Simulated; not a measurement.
# Ba3Tm4O9, PBE: a self-consistent calculation at fixed positions

Program: an electronic-structure code (development build), plane waves with its own PAW datasets. The cell is disordered. It was generated, and needn't be a real material.

## Input

Lengths are in Å, energies in eV and positions fractional. Keys for the starting density, mixing and convergence are left out.

```yaml
crystal:
  lattice:
    - [6.380763, -1.900911, 0.504014]
    - [0.132193, 5.953601, -0.331815]
    - [-0.647159, 1.270797, 7.186093]
  atoms:
    - { symbol: Ba, position: [0.175101, 0.395442, 0.129721] }
    - { symbol: Ba, position: [0.9765, 0.07514, 0.530939] }
    - { symbol: Ba, position: [0.553844, 0.090397, 0.200012] }
    - { symbol: Tm, position: [0.402877, 0.293762, 0.775409] }
    - { symbol: Tm, position: [0.583752, 0.833928, 0.80353] }
    - { symbol: Tm, position: [0.727641, 0.51958, 0.468837] }
    - { symbol: Tm, position: [0.216349, 0.647633, 0.51035] }
    - { symbol: O, position: [0.884399, 0.901432, 0.162261] }
    - { symbol: O, position: [0.576297, 0.501464, 0.029731] }
    - { symbol: O, position: [0.521203, 0.103109, 0.545848] }
    - { symbol: O, position: [0.841035, 0.306569, 0.828075] }
    - { symbol: O, position: [0.131017, 0.963585, 0.250488] }
    - { symbol: O, position: [0.236944, 0.887214, 0.755821] }
    - { symbol: O, position: [0.84605, 0.592833, 0.794383] }
    - { symbol: O, position: [0.547342, 0.657414, 0.200928] }
    - { symbol: O, position: [0.070878, 0.710314, 0.905605] }
kpoints:
  mp_grid: { grid: [3, 3, 3], shift: [0.5, 0.0, 0.0] }
magnetization:
  spin_polarized: false
scf:
  occupations: { method: fermi_dirac }
  lower_state_search: "off"
hamiltonian:
  pseudopotentials: { kind: paw }
  xc: pbe
basis:
  ecutwfc: 420
```

## Result

- Free energy: -74593.3339 eV per cell, -4662.0834 eV per atom (its zero depends on the PAW datasets)
- Energy extrapolated to zero smearing: -74592.6323 eV per cell
- Valence electrons: 176
- k-points at the start of the run: 14
- Spin: not polarised

Electrons near each atom are the smooth valence density's integral over a sphere (radii in Å: Ba 1.40, Tm 1.40, O 0.95). The spheres may overlap, only waves up to 11 Å⁻¹ are summed, and the values aren't ionic charges.

| Atom | Electrons |
|---|---|
| Ba 1 | 7.49 |
| Ba 2 | 7.50 |
| Ba 3 | 7.48 |
| Tm 4 | 21.07 |
| Tm 5 | 20.96 |
| Tm 6 | 20.97 |
| Tm 7 | 21.00 |
| O 8 | 5.40 |
| O 9 | 5.55 |
| O 10 | 5.58 |
| O 11 | 5.44 |
| O 12 | 5.52 |
| O 13 | 5.56 |
| O 14 | 5.46 |
| O 15 | 5.53 |
| O 16 | 5.44 |

Long-wave Fourier components of the smooth valence density, as the integral over the cell of the density times exp(-iG·r), in electrons:

| h k l | d, Å | Re | Im |
|---|---|---|---|
| 0 0 1 | 7.273 | -17.4 | 30.1 |
| 1 0 0 | 6.431 | -25.9 | 1.68 |
| 0 1 0 | 5.716 | -18.8 | 17.8 |
| 1 -1 0 | 4.969 | 3.01 | -13.4 |
| 1 0 -1 | 4.891 | -11.8 | 23.1 |
| 1 0 1 | 4.748 | -4.21 | -17.3 |
| 0 1 1 | 4.742 | 15.5 | -6.91 |
| 1 -1 -1 | 4.340 | 14.6 | 16.3 |
| 0 1 -1 | 4.282 | 12.9 | -6.69 |
| 1 -1 1 | 3.901 | 18.2 | 5.71 |
| 1 1 0 | 3.805 | -1.72 | 2.05 |
| 0 0 2 | 3.636 | -8.55 | 11.1 |
| 1 1 1 | 3.446 | -20.8 | -13.8 |
| 1 1 -1 | 3.302 | -8.49 | 22.2 |

This state isn't known to be the ground state. Spin polarisation was switched off, and a magnetic state may lie much lower.
